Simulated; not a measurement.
# Pb2Tl4Zr2S8, PBEsol: a self-consistent calculation at fixed positions

Program: an electronic-structure code (development build), plane waves with its own PAW datasets. The cell is a slab in vacuum. It was generated, and needn't be a real material.

## Input

Lengths are in Å, energies in eV and positions fractional. Keys for the starting density, mixing and convergence are left out.

```yaml
crystal:
  lattice:
    - [8.169912, 0.0, 0.0]
    - [-4.08091, 7.713773, 0.0]
    - [0.0, 0.0, 14.646248]
  atoms:
    - { symbol: Pb, position: [0.675119, 0.117484, 0.155751] }
    - { symbol: Pb, position: [0.506718, 0.256073, 0.377495] }
    - { symbol: Tl, position: [0.677202, 0.610836, 0.17471] }
    - { symbol: Tl, position: [0.174843, 0.600062, 0.158115] }
    - { symbol: Tl, position: [0.511595, 0.769342, 0.369191] }
    - { symbol: Tl, position: [0.9918, 0.749371, 0.385722] }
    - { symbol: Zr, position: [0.174857, 0.100382, 0.166241] }
    - { symbol: Zr, position: [0.991638, 0.246945, 0.384475] }
    - { symbol: S, position: [0.298777, 0.382295, 0.275266] }
    - { symbol: S, position: [0.02807, 0.855122, 0.055483] }
    - { symbol: S, position: [0.88856, 0.986054, 0.278155] }
    - { symbol: S, position: [0.002278, 0.22379, 0.059975] }
    - { symbol: S, position: [0.492998, 0.265367, 0.079259] }
    - { symbol: S, position: [0.313444, 0.973331, 0.249003] }
    - { symbol: S, position: [0.552423, 0.820372, 0.037391] }
    - { symbol: S, position: [0.856139, 0.398948, 0.287003] }
kpoints:
  mp_grid: { grid: [3, 3, 1], shift: [0.0, 0.0, 0.0] }
magnetization:
  spin_polarized: false
scf:
  occupations: { method: fermi_dirac, width: 0.0233 }
  lower_state_search: "off"
hamiltonian:
  pseudopotentials: { kind: paw }
  xc: pbesol
basis:
  ecutwfc: 420
```

## Result

- Free energy: -84031.1332 eV per cell, -5251.9458 eV per atom (its zero depends on the PAW datasets)
- Energy extrapolated to zero smearing: -84031.1161 eV per cell
- Valence electrons: 152
- k-points at the start of the run: 5
- Spin: not polarised

Electrons near each atom are the smooth valence density's integral over a sphere (radii in Å: Pb 1.40, Tl 1.40, Zr 1.40, S 1.32). The spheres may overlap, only waves up to 11 Å⁻¹ are summed, and the values aren't ionic charges.

| Atom | Electrons |
|---|---|
| Pb 1 | 11.94 |
| Pb 2 | 11.88 |
| Tl 3 | 11.13 |
| Tl 4 | 11.12 |
| Tl 5 | 11.12 |
| Tl 6 | 11.15 |
| Zr 7 | 10.14 |
| Zr 8 | 9.90 |
| S 9 | 5.21 |
| S 10 | 5.07 |
| S 11 | 5.28 |
| S 12 | 5.10 |
| S 13 | 5.17 |
| S 14 | 5.37 |
| S 15 | 4.94 |
| S 16 | 5.22 |

Long-wave Fourier components of the smooth valence density, as its integral over the cell times exp(-iG·r), in electrons:

| h k l | d, Å | Re | Im |
|---|---|---|---|
| 0 0 1 | 14.646 | 8.58 | -109 |
| 0 1 0 | 7.714 | 8.91 | -7.00 |
| 0 0 2 | 7.323 | -23.4 | -2.70 |
| 1 0 0 | 7.222 | 1.01 | 2.43 |
| 1 -1 0 | 7.218 | 2.11 | -1.52 |
| 0 1 1 | 6.825 | -0.81 | -4.27 |
| 0 1 -1 | 6.825 | 12.2 | 3.77 |
| 1 0 1 | 6.477 | 0.26 | -1.66 |
| 1 0 -1 | 6.477 | -1.66 | -1.12 |
| 1 -1 1 | 6.475 | -1.58 | 2.03 |
| 1 -1 -1 | 6.475 | 2.78 | 4.41 |
| 0 1 2 | 5.311 | 1.57 | 0.41 |
| 0 1 -2 | 5.311 | 4.72 | 6.74 |
| 1 0 2 | 5.142 | -1.54 | 1.97 |

This state isn't known to be the ground state.
